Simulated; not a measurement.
# SiCBH5, r2SCAN: a self-consistent calculation at fixed positions

Program: an electronic-structure code (development build), plane waves with its own PAW datasets. The system is an isolated atom, molecule or cluster in a periodic box.

## Input

Lengths are in Å, energies in eV and positions fractional. Keys for the starting density, mixing and convergence are left out.

```yaml
crystal:
  lattice:
    - [11.199963, 0.0, 0.0]
    - [0.0, 11.435343, 0.0]
    - [0.0, 0.0, 11.435038]
  atoms:
    - { symbol: Si, position: [0.541108743, 0.539012739, 0.456620275] }
    - { symbol: C, position: [0.415861551, 0.599472482, 0.402986302] }
    - { symbol: B, position: [0.523532043, 0.42105789, 0.58486917] }
    - { symbol: H, position: [0.657337848, 0.565490098, 0.413436515] }
    - { symbol: H, position: [0.426461647, 0.664391057, 0.335617906] }
    - { symbol: H, position: [0.342662152, 0.584092381, 0.43778906] }
    - { symbol: H, position: [0.466681982, 0.445685312, 0.664382094] }
    - { symbol: H, position: [0.581943444, 0.335608943, 0.579257167] }
kpoints:
  mp_grid: { grid: [1, 1, 1], shift: [0.0, 0.0, 0.0] }
magnetization:
  spin_polarized: false
scf:
  occupations: { method: fixed }
  lower_state_search: "off"
hamiltonian:
  pseudopotentials: { kind: paw }
  xc: r2scan
basis:
  ecutwfc: 500
```

## Result

- Free energy: -1123.5448 eV per cell, -140.4431 eV per atom (its zero depends on the PAW datasets)
- Valence electrons: 16
- k-points at the start of the run: 1
- Spin: not polarised

Electrons near each atom are the smooth valence density's integral over a sphere (radii in Å: Si 1.40, C 1.06, B 1.15, H 0.66). The spheres may overlap, only waves up to 11 Å⁻¹ are summed, and the values aren't ionic charges.

| Atom | Electrons |
|---|---|
| Si 1 | 4.21 |
| C 2 | 4.49 |
| B 3 | 3.11 |
| H 4 | 0.76 |
| H 5 | 0.88 |
| H 6 | 1.10 |
| H 7 | 0.83 |
| H 8 | 0.81 |

Long-wave Fourier components of the smooth valence density, as its integral over the cell times exp(-iG·r), in electrons:

| h k l | d, Å | Re | Im |
|---|---|---|---|
| 0 1 0 | 11.435 | -12.8 | 2.36 |
| 0 0 1 | 11.435 | -12.7 | -2.18 |
| 1 0 0 | 11.200 | -13.4 | -0.81 |
| 0 1 1 | 8.086 | 14.1 | -0.18 |
| 0 1 -1 | 8.086 | 6.36 | -3.46 |
| 1 1 0 | 8.002 | 12.6 | -1.07 |
| 1 -1 0 | 8.002 | 8.82 | 2.12 |
| 1 0 1 | 8.001 | 9.22 | 1.73 |
| 1 0 -1 | 8.001 | 11.9 | -1.01 |
| 1 1 1 | 6.556 | -12.4 | -0.57 |
| 1 1 -1 | 6.556 | -7.58 | 2.57 |
| 1 -1 1 | 6.556 | -2.99 | -1.80 |
| 1 -1 -1 | 6.556 | -11.1 | -1.06 |
| 0 2 0 | 5.718 | 5.75 | -3.49 |

This state isn't known to be the ground state.
